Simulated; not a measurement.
# AlIn3, a composed functional: a self-consistent calculation at fixed positions

Program: an electronic-structure code (development build), plane waves with its own PAW datasets. The cell is a known structure type with other elements put in, at an estimated volume. It was generated, and needn't be a real material.

## Input

Lengths are in Å, energies in eV and positions fractional. Keys for the starting density, mixing and convergence are left out.

```yaml
crystal:
  lattice:
    - [0.0, 4.979411, 0.0]
    - [4.979411, 0.0, 0.0]
    - [2.489706, 2.489706, -4.824333]
  atoms:
    - { symbol: Al, position: [0.0, 0.0, 0.0] }
    - { symbol: In, position: [0.5, 0.5, 0.0] }
    - { symbol: In, position: [0.25, 0.75, 0.5] }
    - { symbol: In, position: [0.75, 0.25, 0.5] }
kpoints:
  mp_grid: { grid: [3, 3, 2], shift: [0, 0, 0] }
magnetization:
  spin_polarized: false
scf:
  occupations: { method: gaussian, width: 0.0895 }
hamiltonian:
  pseudopotentials: { kind: paw }
  xc:
    exchange: pbe
    correlation: pbe
    exx: { coeff: 0.48, omega: 0.123 }
basis:
  ecutwfc: 420
```

## Result

The hybrid ran on the mesh above. Its free energy and density were then corrected to a 4×4×4 mesh, by adding the change that a PBE run showed between the two meshes.

- Free energy: -17353.1883 eV per cell, -4338.2971 eV per atom (its zero depends on the PAW datasets)
- Valence electrons: 42
- k-points at the start of the run: 8
- Spin: not polarised

Electrons near each atom are the smooth valence density's integral over a sphere (radii in Å: Al 1.40, In 1.40). The spheres may overlap, only waves up to 11 Å⁻¹ are summed, and the values aren't ionic charges.

| Atom | Electrons |
|---|---|
| Al 1 | 1.58 |
| In 2 | 11.25 |
| In 3 | 11.25 |
| In 4 | 11.25 |

Long-wave Fourier components of the smooth valence density, as its integral over the cell times exp(-iG·r), in electrons:

| h k l | d, Å | Re | Im |
|---|---|---|---|
| 0 0 1 | 4.824 | -8.65 | 0.00 |
| 0 1 0 | 4.425 | -8.47 | 0.00 |
| 0 1 1 | 4.425 | -8.47 | 0.00 |
| 1 0 0 | 4.425 | -8.47 | 0.00 |
| 1 0 1 | 4.425 | -8.47 | 0.00 |
| 1 1 1 | 3.521 | -7.77 | 0.00 |
| 1 -1 0 | 3.521 | -7.80 | 0.00 |
| 1 1 0 | 2.844 | 21.8 | 0.00 |
| 1 1 2 | 2.844 | 21.7 | 0.00 |
| 1 -1 1 | 2.844 | 21.8 | 0.00 |
| 1 -1 -1 | 2.844 | 21.8 | 0.00 |
| 0 1 2 | 2.702 | -6.64 | 0.00 |
| 0 1 -1 | 2.702 | -6.63 | 0.00 |
| 1 0 2 | 2.702 | -6.64 | 0.00 |

This state isn't known to be the ground state.
